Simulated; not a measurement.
# Se4SnCdCu2, PBEsol: a self-consistent calculation at fixed positions

Program: an electronic-structure code (development build), plane waves with its own PAW datasets. The cell is strained, with displaced atoms. It was generated, and needn't be a real material.

## Input

Lengths are in Å, energies in eV and positions fractional. Keys for the starting density, mixing and convergence are left out.

```yaml
crystal:
  lattice:
    - [-0.001738, 5.930764, -0.020477]
    - [5.974029, -0.001738, -0.014809]
    - [3.000621, 2.984528, -5.889061]
  atoms:
    - { symbol: Se, position: [0.416966, 0.397328, 0.713321] }
    - { symbol: Se, position: [0.604284, 0.138996, 0.281523] }
    - { symbol: Se, position: [0.871779, 0.879656, 0.733209] }
    - { symbol: Se, position: [0.134676, 0.633938, 0.244753] }
    - { symbol: Sn, position: [0.513708, 0.500112, 0.998391] }
    - { symbol: Cd, position: [0.011652, 0.011203, 0.989688] }
    - { symbol: Cu, position: [0.760633, 0.26426, 0.500171] }
    - { symbol: Cu, position: [0.248509, 0.777099, 0.48765] }
kpoints:
  mp_grid: { grid: [4, 4, 3], shift: [0.5, 0.0, 0.0] }
magnetization:
  spin_polarized: false
scf:
  occupations: { method: methfessel_paxton, width: 0.2989 }
  lower_state_search: "off"
hamiltonian:
  pseudopotentials: { kind: paw }
  xc: pbesol
total_charge: -1
basis:
  ecutwfc: 420
```

## Result

- Free energy: -49001.8213 eV per cell, -6125.2277 eV per atom (its zero depends on the PAW datasets)
- Energy extrapolated to zero smearing: -49001.8174 eV per cell
- Valence electrons: 137
- k-points at the start of the run: 24
- Spin: not polarised

Electrons near each atom are the smooth valence density's integral over a sphere (radii in Å: Se 1.40, Sn 1.40, Cd 1.40, Cu 1.40). The spheres may overlap, only waves up to 11 Å⁻¹ are summed, and the values aren't ionic charges.

| Atom | Electrons |
|---|---|
| Se 1 | 15.12 |
| Se 2 | 15.13 |
| Se 3 | 15.18 |
| Se 4 | 15.17 |
| Sn 5 | 12.44 |
| Cd 6 | 18.79 |
| Cu 7 | 18.60 |
| Cu 8 | 18.47 |

Long-wave Fourier components of the smooth valence density, as its integral over the cell times exp(-iG·r), in electrons:

| h k l | d, Å | Re | Im |
|---|---|---|---|
| 0 0 1 | 5.871 | -12.8 | -0.24 |
| 0 1 1 | 5.335 | 3.89 | 2.89 |
| 0 1 0 | 5.314 | 5.94 | -0.49 |
| 1 0 1 | 5.309 | 2.20 | -1.38 |
| 1 0 0 | 5.279 | 2.99 | 0.81 |
| 1 -1 0 | 4.210 | -6.22 | -7.93 |
| 1 1 1 | 4.208 | -6.42 | -0.20 |
| 1 1 2 | 3.434 | 52.5 | -49.5 |
| 1 -1 1 | 3.424 | 50.1 | 51.4 |
| 1 -1 -1 | 3.419 | 53.7 | -45.2 |
| 1 1 0 | 3.407 | 59.2 | 38.3 |
| 0 1 2 | 3.281 | 7.74 | 4.48 |
| 1 0 2 | 3.277 | 6.91 | -0.57 |
| 0 1 -1 | 3.267 | 3.72 | 1.55 |

This state isn't known to be the ground state.
